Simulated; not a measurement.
# N4, PBEsol: a self-consistent calculation at fixed positions

Program: an electronic-structure code (development build), plane waves with its own PAW datasets. The cell is a known structure type with other elements put in, then strained and with its atoms displaced. It was generated, and needn't be a real material.

## Input

Lengths are in Å, energies in eV and positions fractional. Keys for the starting density, mixing and convergence are left out.

```yaml
crystal:
  lattice:
    - [4.802491, -0.007425, 0.004865]
    - [2.411147, -6.351959, 0.002044]
    - [-0.011043, -0.000661, -10.826758]
  atoms:
    - { symbol: "N", position: [0.057046, 0.827609, 0.737579] }
    - { symbol: "N", position: [0.931267, 0.167573, 0.257352] }
    - { symbol: "N", position: [0.576068, 0.855772, 0.769657] }
    - { symbol: "N", position: [0.387017, 0.17155, 0.238377] }
kpoints:
  mp_grid: { grid: [4, 3, 2], shift: [0.0, 0.5, 0.5] }
magnetization:
  spin_polarized: false
scf:
  occupations: { method: cold, width: 0.1875 }
  lower_state_search: "off"
hamiltonian:
  pseudopotentials: { kind: paw }
  xc: pbesol
basis:
  ecutwfc: 420
```

## Result

- Free energy: -1488.5684 eV per cell, -372.1421 eV per atom (its zero depends on the PAW datasets)
- Energy extrapolated to zero smearing: -1488.5684 eV per cell
- Valence electrons: 20
- k-points at the start of the run: 12
- Spin: not polarised

Electrons near each atom are the smooth valence density's integral over a sphere (radii in Å: N 1.02). The spheres may overlap, only waves up to 11 Å⁻¹ are summed, and the values aren't ionic charges.

| Atom | Electrons |
|---|---|
| N 1 | 3.95 |
| N 2 | 3.96 |
| N 3 | 3.95 |
| N 4 | 3.96 |

Long-wave Fourier components of the smooth valence density, as its integral over the cell times exp(-iG·r), in electrons:

| h k l | d, Å | Re | Im |
|---|---|---|---|
| 0 0 1 | 10.827 | 0.35 | -0.03 |
| 0 1 0 | 6.348 | 9.14 | -0.35 |
| 0 1 1 | 5.477 | -14.4 | 0.50 |
| 0 1 -1 | 5.476 | 14.8 | -0.47 |
| 0 0 2 | 5.413 | -16.8 | 0.15 |
| 1 1 0 | 4.497 | -1.19 | 0.08 |
| 1 0 0 | 4.487 | 0.86 | -0.49 |
| 1 1 -1 | 4.155 | 0.87 | -0.04 |
| 1 1 1 | 4.150 | -2.96 | -0.33 |
| 1 0 -1 | 4.148 | 0.37 | 0.45 |
| 1 0 1 | 4.143 | -2.47 | -0.32 |
| 0 1 2 | 4.119 | -8.13 | 0.60 |
| 0 1 -2 | 4.119 | -7.34 | 0.17 |
| 0 0 3 | 3.609 | -0.74 | 0.23 |

This state isn't known to be the ground state.
